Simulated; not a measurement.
# PdBi2, PBE: a self-consistent calculation at fixed positions

Program: an electronic-structure code (development build), plane waves with its own PAW datasets. The cell matches entry 9012857 of the Crystallography Open Database, at 1.004 times its volume per atom.

## Input

Lengths are in Å, energies in eV and positions fractional. Keys for the starting density, mixing and convergence are left out.

```yaml
crystal:
  lattice:
    - [0.0, 3.366505, 0.0]
    - [3.366505, 0.0, 0.0]
    - [1.683252, 1.683252, -6.500198]
  atoms:
    - { symbol: Pd, position: [0.0, 0.0, 0.0] }
    - { symbol: Bi, position: [0.363, 0.363, 0.274] }
    - { symbol: Bi, position: [0.637, 0.637, 0.726] }
kpoints:
  mp_grid: { grid: [6, 6, 3], shift: [0.0, 0.0, 0.5] }
magnetization:
  spin_polarized: false
scf:
  occupations: { method: fermi_dirac }
  lower_state_search: "off"
hamiltonian:
  pseudopotentials: { kind: paw }
  xc: pbe
basis:
  ecutwfc: 420
```

## Result

- Free energy: -31766.5859 eV per cell, -10588.8620 eV per atom (its zero depends on the PAW datasets)
- Energy extrapolated to zero smearing: -31766.5626 eV per cell
- Valence electrons: 48
- k-points at the start of the run: 34
- Spin: not polarised

Electrons near each atom are the smooth valence density's integral over a sphere (radii in Å: Pd 1.40, Bi 1.40). The spheres may overlap, only waves up to 11 Å⁻¹ are summed, and the values aren't ionic charges.

| Atom | Electrons |
|---|---|
| Pd 1 | 17.26 |
| Bi 2 | 12.80 |
| Bi 3 | 12.80 |

Long-wave Fourier components of the smooth valence density, as its integral over the cell times exp(-iG·r), in electrons:

| h k l | d, Å | Re | Im |
|---|---|---|---|
| 0 0 1 | 6.500 | 12.5 | 0.00 |
| 0 1 1 | 3.259 | 1.27 | 0.00 |
| 1 0 1 | 3.259 | 1.27 | 0.00 |
| 0 1 0 | 3.259 | 1.27 | 0.00 |
| 1 0 0 | 3.259 | 1.27 | 0.00 |
| 0 0 2 | 3.250 | -3.92 | 0.00 |
| 0 1 2 | 2.659 | 22.0 | 0.00 |
| 0 1 -1 | 2.659 | 22.1 | 0.00 |
| 1 0 2 | 2.659 | 22.0 | 0.00 |
| 1 0 -1 | 2.659 | 22.1 | 0.00 |
| 1 1 1 | 2.381 | 21.0 | 0.00 |
| 1 -1 0 | 2.381 | 21.0 | 0.00 |
| 1 -1 1 | 2.235 | 6.98 | 0.00 |
| 1 -1 -1 | 2.235 | 6.98 | 0.00 |

This state isn't known to be the ground state.
